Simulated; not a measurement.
# Ni6MnO8, PBE +U: a self-consistent calculation at fixed positions

Program: an electronic-structure code (development build), plane waves with its own PAW datasets. The cell matches entry 9013975 of the Crystallography Open Database, at 0.989 times its volume per atom.

## Input

Lengths are in Å, energies in eV and positions fractional. Keys for the starting density, mixing and convergence are left out.

```yaml
crystal:
  lattice:
    - [0.0, 4.14453224, 4.14453224]
    - [4.14453224, 0.0, 4.14453224]
    - [4.14453224, 4.14453224, 0.0]
  atoms:
    - { symbol: Ni, position: [0.5, 0.0, 0.0], spin: -2.0 }
    - { symbol: Ni, position: [0.5, 0.0, 0.5], spin: -2.0 }
    - { symbol: Ni, position: [0.0, 0.5, 0.5], spin: -2.0 }
    - { symbol: Ni, position: [0.0, 0.5, 0.0], spin: -2.0 }
    - { symbol: Ni, position: [0.5, 0.5, 0.0], spin: -2.0 }
    - { symbol: Ni, position: [0.0, 0.0, 0.5], spin: -2.0 }
    - { symbol: Mn, position: [0.0, 0.0, 0.0], spin: 4.5 }
    - { symbol: O, position: [0.25, 0.25, 0.25], spin: 0.0 }
    - { symbol: O, position: [0.75, 0.75, 0.75], spin: 0.0 }
    - { symbol: O, position: [0.769, 0.231, 0.231], spin: 0.0 }
    - { symbol: O, position: [0.231, 0.769, 0.231], spin: 0.0 }
    - { symbol: O, position: [0.231, 0.769, 0.769], spin: 0.0 }
    - { symbol: O, position: [0.769, 0.231, 0.769], spin: 0.0 }
    - { symbol: O, position: [0.231, 0.231, 0.769], spin: 0.0 }
    - { symbol: O, position: [0.769, 0.769, 0.231], spin: 0.0 }
kpoints:
  mp_grid: { grid: [4, 4, 4], shift: [0.0, 0.0, 0.0] }
magnetization:
  spin_polarized: true
scf:
  occupations: { method: fermi_dirac }
hamiltonian:
  pseudopotentials: { kind: paw }
  xc: pbe
  hubbard:
    projectors: all-electron-ortho-atomic
    sites:
      - { species: Mn, l: d, u_eff: 1.96 }
      - { species: Ni, l: d, u_eff: 4.0 }
basis:
  ecutwfc: 420
```

## Result

- Free energy: -43463.4070 eV per cell, -2897.5605 eV per atom (its zero depends on the PAW datasets)
- Energy extrapolated to zero smearing: -43463.4070 eV per cell
- Valence electrons: 171
- k-points at the start of the run: 36 (the crystal's symmetry wasn't imposed)
- Spin: collinear
- Total spin moment of the cell: about 3.0 μB

Electrons near each atom are the smooth valence density's integral over a sphere (radii in Å: Ni 1.38, Mn 1.40, O 0.95). The spheres may overlap, only waves up to 11 Å⁻¹ are summed, and the values aren't ionic charges. The spin moments are the program's own, from other spheres that don't overlap.

| Atom | Electrons | Spin moment, μB |
|---|---|---|
| Ni 1 | 17.71 | 1.60 |
| Ni 2 | 17.71 | -1.59 |
| Ni 3 | 17.71 | -1.59 |
| Ni 4 | 17.71 | 1.60 |
| Ni 5 | 17.71 | -1.59 |
| Ni 6 | 17.71 | 1.60 |
| Mn 7 | 15.91 | 2.59 |
| O 8 | 5.73 | 0.00 |
| O 9 | 5.73 | 0.00 |
| O 10 | 5.72 | -0.01 |
| O 11 | 5.72 | -0.01 |
| O 12 | 5.72 | -0.01 |
| O 13 | 5.72 | -0.01 |
| O 14 | 5.72 | -0.01 |
| O 15 | 5.72 | -0.01 |

Long-wave Fourier components of the smooth valence density, as its integral over the cell times exp(-iG·r), in electrons:

| h k l | d, Å | Re | Im |
|---|---|---|---|
| 0 0 1 | 4.786 | 16.3 | 0.00 |
| 0 1 0 | 4.786 | 16.3 | 0.00 |
| 1 0 0 | 4.786 | 16.3 | 0.00 |
| 1 1 1 | 4.786 | 16.3 | 0.00 |
| 0 1 1 | 4.144 | -18.1 | 0.00 |
| 1 0 1 | 4.144 | -18.1 | 0.00 |
| 1 1 0 | 4.144 | -18.1 | 0.00 |
| 0 1 -1 | 2.931 | -16.0 | 0.00 |
| 1 0 -1 | 2.931 | -16.0 | 0.00 |
| 1 1 2 | 2.931 | -16.0 | 0.00 |
| 1 2 1 | 2.931 | -16.0 | 0.00 |
| 1 -1 0 | 2.931 | -16.0 | 0.00 |
| 2 1 1 | 2.931 | -16.0 | 0.00 |
| 0 1 2 | 2.499 | 8.15 | 0.00 |

This state isn't known to be the ground state.
